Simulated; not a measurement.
# Mn2P2Sr2, a composed functional: a self-consistent calculation at fixed positions

Program: an electronic-structure code (development build), plane waves with its own PAW datasets. The cell is a known structure type with other elements put in, at an estimated volume. It was generated, and needn't be a real material.

## Input

Lengths are in Å, energies in eV and positions fractional. Keys for the starting density, mixing and convergence are left out.

```yaml
crystal:
  lattice:
    - [4.713481, 0.0, 0.0]
    - [0.0, 4.713481, 0.0]
    - [0.0, 0.0, 6.793662]
  atoms:
    - { symbol: Mn, position: [0.0, 0.0, 0.0] }
    - { symbol: Mn, position: [0.5, 0.5, 0.0] }
    - { symbol: P, position: [0.0, 0.5, 0.7638] }
    - { symbol: P, position: [0.5, 0.0, 0.2362] }
    - { symbol: Sr, position: [0.0, 0.0, 0.5] }
    - { symbol: Sr, position: [0.5, 0.5, 0.5] }
kpoints:
  mp_grid: { grid: [2, 2, 2], shift: [0, 0, 0] }
magnetization:
  spin_polarized: false
scf:
  occupations: { method: fermi_dirac }
hamiltonian:
  pseudopotentials: { kind: paw }
  xc:
    exchange: pbe
    correlation: pbe
    exx: { coeff: 0.426, omega: 0.321 }
basis:
  ecutwfc: 420
```

## Result

The hybrid ran on the mesh above. Its free energy and density were then corrected to a 4×4×3 mesh, by adding the change that a PBE run showed between the two meshes.

- Free energy: -16397.8984 eV per cell, -2732.9831 eV per atom (its zero depends on the PAW datasets)
- Valence electrons: 60
- k-points at the start of the run: 6
- Spin: not polarised

Electrons near each atom are the smooth valence density's integral over a sphere (radii in Å: Mn 1.40, P 1.39, Sr 1.40). The spheres may overlap, only waves up to 11 Å⁻¹ are summed, and the values aren't ionic charges.

| Atom | Electrons |
|---|---|
| Mn 1 | 13.82 |
| Mn 2 | 13.82 |
| P 3 | 4.47 |
| P 4 | 4.47 |
| Sr 5 | 8.15 |
| Sr 6 | 8.15 |

Long-wave Fourier components of the smooth valence density, as its integral over the cell times exp(-iG·r), in electrons:

| h k l | d, Å | Re | Im |
|---|---|---|---|
| 0 0 1 | 6.794 | 11.9 | 0.00 |
| 0 1 1 | 3.873 | 0.00 | -5.69 |
| 0 1 -1 | 3.873 | 0.00 | 5.69 |
| 1 0 1 | 3.873 | 0.00 | 5.69 |
| 1 0 -1 | 3.873 | 0.00 | -5.69 |
| 0 0 2 | 3.397 | 28.3 | 0.00 |
| 1 1 0 | 3.333 | 27.8 | 0.00 |
| 1 -1 0 | 3.333 | 27.8 | 0.00 |
| 1 1 1 | 2.992 | 11.2 | 0.00 |
| 1 1 -1 | 2.992 | 11.2 | 0.00 |
| 1 -1 1 | 2.992 | 11.2 | 0.00 |
| 1 -1 -1 | 2.992 | 11.2 | 0.00 |
| 0 1 2 | 2.756 | 0.00 | -0.16 |
| 0 1 -2 | 2.756 | 0.00 | 0.16 |

This state isn't known to be the ground state.
